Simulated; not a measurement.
# O8Rb3Ge2Li2Cs, BLYP: a self-consistent calculation at fixed positions

Program: an electronic-structure code (development build), plane waves with its own PAW datasets. The cell is a crystal's, with a point defect. It was generated, and needn't be a real material.

## Input

Lengths are in Å, energies in eV and positions fractional. Keys for the starting density, mixing and convergence are left out.

```yaml
crystal:
  lattice:
    - [5.934808, -0.049167, -0.020739]
    - [3.017832, -6.066823, -0.008762]
    - [0.028504, 0.002155, -8.208809]
  atoms:
    - { symbol: O, position: [0.356169, 0.277678, 0.373208] }
    - { symbol: O, position: [0.627057, 0.742366, 0.888853] }
    - { symbol: Rb, position: [0.3983, 0.210391, 0.997871] }
    - { symbol: Rb, position: [0.607077, 0.788088, 0.516152] }
    - { symbol: O, position: [0.18773, 0.668475, 0.512579] }
    - { symbol: O, position: [0.828346, 0.317347, 0.023702] }
    - { symbol: Ge, position: [0.318298, 0.389522, 0.551946] }
    - { symbol: Ge, position: [0.696015, 0.614938, 0.049563] }
    - { symbol: Li, position: [0.780072, 0.430341, 0.765302] }
    - { symbol: Li, position: [0.199418, 0.579818, 0.268584] }
    - { symbol: O, position: [0.105998, 0.333431, 0.649432] }
    - { symbol: O, position: [0.88479, 0.679053, 0.146942] }
    - { symbol: O, position: [0.566254, 0.360118, 0.673664] }
    - { symbol: O, position: [0.436547, 0.663074, 0.170293] }
    - { symbol: Cs, position: [0.917141, 0.166591, 0.354023] }
    - { symbol: Rb, position: [0.037769, 0.863477, 0.851812] }
kpoints:
  mp_grid: { grid: [4, 3, 3], shift: [0.0, 0.5, 0.0] }
magnetization:
  spin_polarized: false
scf:
  occupations: { method: fermi_dirac, width: 0.0203 }
  lower_state_search: "off"
hamiltonian:
  pseudopotentials: { kind: paw }
  xc: blyp
total_charge: 1
basis:
  ecutwfc: 420
```

## Result

- Free energy: -29110.2464 eV per cell, -1819.3904 eV per atom (its zero depends on the PAW datasets)
- Energy extrapolated to zero smearing: -29110.2188 eV per cell
- Valence electrons: 117
- k-points at the start of the run: 19
- Spin: not polarised

Electrons near each atom are the smooth valence density's integral over a sphere (radii in Å: O 0.95, Rb 1.40, Ge 1.40, Li 1.40, Cs 1.40). The spheres may overlap, only waves up to 11 Å⁻¹ are summed, and the values aren't ionic charges.

| Atom | Electrons |
|---|---|
| O 1 | 5.77 |
| O 2 | 5.90 |
| Rb 3 | 7.44 |
| Rb 4 | 7.43 |
| O 5 | 5.64 |
| O 6 | 5.56 |
| Ge 7 | 16.09 |
| Ge 8 | 16.57 |
| Li 9 | 3.80 |
| Li 10 | 3.53 |
| O 11 | 5.69 |
| O 12 | 5.79 |
| O 13 | 5.68 |
| O 14 | 5.62 |
| Cs 15 | 6.69 |
| Rb 16 | 7.43 |

Long-wave Fourier components of the smooth valence density, as its integral over the cell times exp(-iG·r), in electrons:

| h k l | d, Å | Re | Im |
|---|---|---|---|
| 0 0 1 | 8.209 | 0.67 | 0.66 |
| 0 1 0 | 6.042 | -30.1 | 0.61 |
| 1 1 0 | 5.362 | -7.77 | 0.80 |
| 1 0 0 | 5.292 | -10.8 | 1.81 |
| 0 1 -1 | 4.867 | -3.21 | 15.3 |
| 0 1 1 | 4.864 | 8.04 | 16.6 |
| 1 1 1 | 4.502 | -5.58 | -23.3 |
| 1 1 -1 | 4.477 | 2.40 | -24.6 |
| 1 0 1 | 4.461 | 3.53 | 28.0 |
| 1 0 -1 | 4.435 | -1.27 | 28.4 |
| 0 0 2 | 4.104 | 23.7 | -13.6 |
| 0 1 -2 | 3.396 | -8.31 | -21.2 |
| 0 1 2 | 3.394 | -7.06 | 22.8 |
| 1 2 0 | 3.359 | 17.6 | -1.18 |

This state isn't known to be the ground state.
